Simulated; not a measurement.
# La2Si2K2S8, a composed functional: a self-consistent calculation at fixed positions

Program: an electronic-structure code (development build), plane waves with its own PAW datasets. The cell is a known structure type with other elements put in, at an estimated volume. It was generated, and needn't be a real material.

## Input

Lengths are in Å, energies in eV and positions fractional. Keys for the starting density, mixing and convergence are left out.

```yaml
crystal:
  lattice:
    - [6.505991, 0.0, 0.0]
    - [0.0, 6.663933, 0.0]
    - [-2.65551, 0.0, 8.256079]
  atoms:
    - { symbol: La, position: [0.27007, 0.21137, 0.44926] }
    - { symbol: La, position: [0.72993, 0.71137, 0.55074] }
    - { symbol: Si, position: [0.7165, 0.1785, 0.32] }
    - { symbol: Si, position: [0.2835, 0.6785, 0.68] }
    - { symbol: K, position: [0.2251, 0.1914, 0.934] }
    - { symbol: K, position: [0.7749, 0.6914, 0.066] }
    - { symbol: S, position: [0.4811, 0.9418, 0.7095] }
    - { symbol: S, position: [0.5189, 0.4418, 0.2905] }
    - { symbol: S, position: [0.5205, 0.4424, 0.7267] }
    - { symbol: S, position: [0.4795, 0.9424, 0.2733] }
    - { symbol: S, position: [0.9116, 0.1777, 0.1645] }
    - { symbol: S, position: [0.0884, 0.6777, 0.8355] }
    - { symbol: S, position: [0.0858, 0.6324, 0.4343] }
    - { symbol: S, position: [0.9142, 0.1324, 0.5657] }
kpoints:
  mp_grid: { grid: [3, 3, 2], shift: [0.0, 0.0, 0.0] }
magnetization:
  spin_polarized: false
scf:
  occupations: { method: fermi_dirac }
  lower_state_search: "off"
hamiltonian:
  pseudopotentials: { kind: paw }
  xc: { exchange: { slater: 0.81, rpw86: 0.19 }, correlation: lyp }
basis:
  ecutwfc: 420
```

## Result

- Free energy: -23267.2558 eV per cell, -1661.9468 eV per atom (its zero depends on the PAW datasets)
- Energy extrapolated to zero smearing: -23267.2558 eV per cell
- Valence electrons: 96
- k-points at the start of the run: 8
- Spin: not polarised

Electrons near each atom are the smooth valence density's integral over a sphere (radii in Å: La 1.40, Si 1.40, K 1.40, S 1.32). The spheres may overlap, only waves up to 11 Å⁻¹ are summed, and the values aren't ionic charges.

| Atom | Electrons |
|---|---|
| La 1 | 8.21 |
| La 2 | 8.21 |
| Si 3 | 4.10 |
| Si 4 | 4.10 |
| K 5 | 7.80 |
| K 6 | 7.80 |
| S 7 | 5.43 |
| S 8 | 5.43 |
| S 9 | 5.41 |
| S 10 | 5.41 |
| S 11 | 5.39 |
| S 12 | 5.39 |
| S 13 | 5.41 |
| S 14 | 5.41 |

Long-wave Fourier components of the smooth valence density, as its integral over the cell times exp(-iG·r), in electrons:

| h k l | d, Å | Re | Im |
|---|---|---|---|
| 0 0 1 | 8.256 | -14.4 | 0.00 |
| 1 0 0 | 6.194 | -3.69 | 0.00 |
| 1 0 -1 | 5.896 | -3.17 | 0.00 |
| 0 1 1 | 5.186 | -7.68 | -2.25 |
| 0 1 -1 | 5.186 | 7.68 | 2.25 |
| 1 1 0 | 4.537 | -13.3 | -3.11 |
| 1 -1 0 | 4.537 | 13.3 | -3.11 |
| 1 1 -1 | 4.416 | -0.24 | -3.50 |
| 1 -1 -1 | 4.416 | 0.24 | -3.50 |
| 1 0 1 | 4.355 | 10.9 | 0.00 |
| 0 0 2 | 4.128 | 3.04 | 0.00 |
| 1 0 -2 | 4.056 | -3.72 | 0.00 |
| 1 1 1 | 3.646 | -3.31 | -2.93 |
| 1 -1 1 | 3.646 | 3.31 | -2.93 |

This state isn't known to be the ground state.
